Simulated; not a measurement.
# Cu2Se4Cd, PBEsol +U with spin-orbit coupling: a self-consistent calculation at fixed positions

Program: an electronic-structure code (development build), plane waves with its own PAW datasets. The cell is a crystal's, with a point defect. It was generated, and needn't be a real material.

## Input

Lengths are in Å, energies in eV and positions fractional. Keys for the starting density, mixing and convergence are left out.

```yaml
crystal:
  lattice:
    - [0.008818, 5.572959, 0.002235]
    - [5.568887, 0.008818, 0.011617]
    - [2.777683, 2.78874, -5.334518]
  atoms:
    - { symbol: Cu, position: [0.275071, 0.759089, 0.47541], spin: 1, spin_axis: [0.41899, 0.42066, -0.80467] }
    - { symbol: Cu, position: [0.760377, 0.281314, 0.48295], spin: 1, spin_axis: [0.41899, 0.42066, -0.80467] }
    - { symbol: Se, position: [0.420317, 0.407776, 0.727035] }
    - { symbol: Se, position: [0.593143, 0.141649, 0.266442] }
    - { symbol: Se, position: [0.856171, 0.877338, 0.726102] }
    - { symbol: Se, position: [0.120681, 0.586734, 0.263889] }
    - { symbol: Cd, position: [0.983945, 0.012863, 0.991536] }
kpoints:
  mp_grid: { grid: [4, 4, 4], shift: [0.0, 0.5, 0.5] }
magnetization:
  noncollinear: true
  spin_orbit: true
scf:
  occupations: { method: fermi_dirac }
hamiltonian:
  pseudopotentials: { kind: paw_fr }
  xc: pbesol
  hubbard:
    projectors: all-electron-ortho-atomic
    sites: [{ species: Cu, l: d, u: 4.95, j: 0.6 }]
basis:
  ecutwfc: 420
```

## Result

- Free energy: -43060.8055 eV per cell, -6151.5436 eV per atom (its zero depends on the PAW datasets)
- Energy extrapolated to zero smearing: -43060.7148 eV per cell
- Valence electrons: 122
- k-points at the start of the run: 64
- Spin: spinor wavefunctions, with every site's spin moment under 0.01 μB

Electrons near each atom are the smooth valence density's integral over a sphere (radii in Å: Cu 1.40, Se 1.40, Cd 1.40). The spheres may overlap, only waves up to 11 Å⁻¹ are summed, and the values aren't ionic charges.

| Atom | Electrons |
|---|---|
| Cu 1 | 18.72 |
| Cu 2 | 19.08 |
| Se 3 | 14.95 |
| Se 4 | 15.01 |
| Se 5 | 14.91 |
| Se 6 | 15.06 |
| Cd 7 | 18.87 |

Eigenvalues of the Hubbard occupation matrices (spin and orbital together):

- Cu 1 3d: 0.94 0.94 0.97 0.97 0.97 0.97 0.99 0.99 0.99 0.99
- Cu 2 3d: 0.94 0.94 0.96 0.96 0.97 0.97 0.99 0.99 0.99 0.99

Long-wave Fourier components of the smooth valence density, as its integral over the cell times exp(-iG·r), in electrons:

| h k l | d, Å | Re | Im |
|---|---|---|---|
| 0 0 1 | 5.341 | -23.7 | -3.76 |
| 0 1 0 | 4.947 | 9.79 | -2.54 |
| 1 0 0 | 4.943 | 10.3 | 4.20 |
| 1 0 1 | 4.939 | 12.3 | -0.04 |
| 0 1 1 | 4.930 | 14.9 | 1.13 |
| 1 1 1 | 3.946 | -15.4 | 7.87 |
| 1 -1 0 | 3.933 | -15.9 | 1.89 |
| 1 1 0 | 3.179 | 43.0 | 36.3 |
| 1 -1 1 | 3.171 | 40.1 | 51.2 |
| 1 1 2 | 3.168 | 45.4 | -41.1 |
| 1 -1 -1 | 3.163 | 43.4 | -45.1 |
| 0 1 -1 | 3.006 | 19.2 | -3.22 |
| 1 0 -1 | 3.002 | 20.7 | 1.32 |
| 1 0 2 | 3.000 | 18.0 | 1.32 |

This state isn't known to be the ground state.
